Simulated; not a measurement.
# Tl2K2O2, B3LYP5: a self-consistent calculation at fixed positions

Program: an electronic-structure code (development build), plane waves with its own PAW datasets. The cell is strained, with displaced atoms. It was generated, and needn't be a real material.

## Input

Lengths are in Å, energies in eV and positions fractional. Keys for the starting density, mixing and convergence are left out.

```yaml
crystal:
  lattice:
    - [0.019808, 3.434435, -0.086691]
    - [6.226912, -1.682017, -0.137394]
    - [1.89962, 0.154064, -6.1981]
  atoms:
    - { symbol: Tl, position: [0.346975, 0.679169, 0.859773] }
    - { symbol: Tl, position: [0.677993, 0.308557, 0.127817] }
    - { symbol: K, position: [0.133749, 0.295641, 0.632199] }
    - { symbol: K, position: [0.830977, 0.765534, 0.334958] }
    - { symbol: O, position: [0.734317, 0.499176, 0.770561] }
    - { symbol: O, position: [0.310978, 0.512253, 0.266227] }
kpoints:
  mp_grid: { grid: [4, 2, 2], shift: [0, 0, 0] }
magnetization:
  spin_polarized: false
scf:
  occupations: { method: cold, width: 0.0716 }
hamiltonian:
  pseudopotentials: { kind: paw }
  xc: b3lyp5
basis:
  ecutwfc: 420
```

## Result

The hybrid ran on the mesh above. Its free energy and density were then corrected to a 6×3×3 mesh, by adding the change that a BLYP run showed between the two meshes.

- Free energy: -27120.2955 eV per cell, -4520.0493 eV per atom (its zero depends on the PAW datasets)
- Valence electrons: 56
- k-points at the start of the run: 12
- Spin: not polarised

Electrons near each atom are the smooth valence density's integral over a sphere (radii in Å: Tl 1.40, K 1.40, O 0.95). The spheres may overlap, only waves up to 11 Å⁻¹ are summed, and the values aren't ionic charges.

| Atom | Electrons |
|---|---|
| Tl 1 | 11.45 |
| Tl 2 | 11.38 |
| K 3 | 8.01 |
| K 4 | 7.98 |
| O 5 | 5.72 |
| O 6 | 5.65 |

Long-wave Fourier components of the smooth valence density, as the integral over the cell of the density times exp(-iG·r), in electrons:

| h k l | d, Å | Re | Im |
|---|---|---|---|
| 0 0 1 | 6.135 | 5.74 | -0.42 |
| 0 1 0 | 5.910 | -21.3 | 0.37 |
| 0 1 1 | 5.162 | -6.82 | -2.53 |
| 0 1 -1 | 3.704 | -1.63 | 2.53 |
| 1 -1 0 | 3.299 | 0.69 | 3.36 |
| 1 0 0 | 3.292 | -3.70 | 1.62 |
| 0 1 2 | 3.169 | -13.4 | -4.08 |
| 1 0 1 | 3.080 | -1.33 | 2.82 |
| 0 2 1 | 3.075 | 4.44 | -1.07 |
| 0 0 2 | 3.067 | -13.9 | 1.43 |
| 1 -1 -1 | 2.959 | -5.55 | -0.35 |
| 0 2 0 | 2.955 | -9.65 | 2.33 |
| 1 -1 1 | 2.855 | -13.2 | -4.60 |
| 1 0 -1 | 2.750 | -13.3 | 1.14 |

This state isn't known to be the ground state.
